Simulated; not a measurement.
# Al2O4Cu2, r2SCAN: a self-consistent calculation at fixed positions

Program: an electronic-structure code (development build), plane waves with its own PAW datasets. The cell matches entry 1537362 of the Crystallography Open Database, at 1.017 times its volume per atom.

## Input

Lengths are in Å, energies in eV and positions fractional. Keys for the starting density, mixing and convergence are left out.

```yaml
crystal:
  lattice:
    - [11.1594128, 1.30889811, 2.46697296]
    - [5.23026264, 2.79270414, 0.0]
    - [0.69888751, -1.30889811, -2.46697296]
  atoms:
    - { symbol: Al, position: [0.0, 0.5, 0.5] }
    - { symbol: Al, position: [0.5, 0.5, 0.0] }
    - { symbol: O, position: [0.12, 0.12, 0.0] }
    - { symbol: O, position: [0.62, 0.12, 0.5] }
    - { symbol: O, position: [0.38, 0.88, 0.5] }
    - { symbol: O, position: [0.88, 0.88, 0.0] }
    - { symbol: Cu, position: [0.0, 0.0, 0.0] }
    - { symbol: Cu, position: [0.5, 0.0, 0.5] }
kpoints:
  mp_grid: { grid: [4, 7, 6], shift: [0.0, 0.0, 0.0] }
magnetization:
  spin_polarized: true
scf:
  occupations: { method: tetrahedron }
hamiltonian:
  pseudopotentials: { kind: paw }
  xc: r2scan
basis:
  ecutwfc: 500
```

## Result

- Free energy: -16623.6905 eV per cell, -2077.9613 eV per atom (its zero depends on the PAW datasets)
- Valence electrons: 68
- k-points at the start of the run: 60
- Spin: collinear, with every site's spin moment under 0.01 μB

Electrons near each atom are the smooth valence density's integral over a sphere (radii in Å: Al 1.40, O 0.95, Cu 1.40). The spheres may overlap, only waves up to 11 Å⁻¹ are summed, and the values aren't ionic charges.

| Atom | Electrons |
|---|---|
| Al 1 | 4.64 |
| Al 2 | 4.64 |
| O 3 | 5.94 |
| O 4 | 5.94 |
| O 5 | 5.94 |
| O 6 | 5.94 |
| Cu 7 | 18.38 |
| Cu 8 | 18.38 |

Long-wave Fourier components of the smooth valence density, as its integral over the cell times exp(-iG·r), in electrons:

| h k l | d, Å | Re | Im |
|---|---|---|---|
| 2 1 0 | 5.691 | 16.9 | 0.00 |
| 4 2 0 | 2.846 | 26.0 | 0.00 |
| 0 1 0 | 2.467 | 37.5 | 0.00 |
| 1 0 1 | 2.467 | 37.5 | 0.00 |
| 1 0 -1 | 2.467 | 37.5 | 0.00 |
| 2 0 0 | 2.393 | 27.0 | 0.00 |
| 1 1 1 | 2.393 | 27.0 | 0.00 |
| 1 1 -1 | 2.393 | 27.0 | 0.00 |
| 2 2 0 | 2.153 | 10.6 | 0.00 |
| 3 1 1 | 2.153 | 10.6 | 0.00 |
| 3 1 -1 | 2.153 | 10.6 | 0.00 |
| 4 1 0 | 2.014 | 13.1 | 0.00 |
| 3 2 1 | 2.014 | 13.1 | 0.00 |
| 3 2 -1 | 2.014 | 13.1 | 0.00 |

This state isn't known to be the ground state.
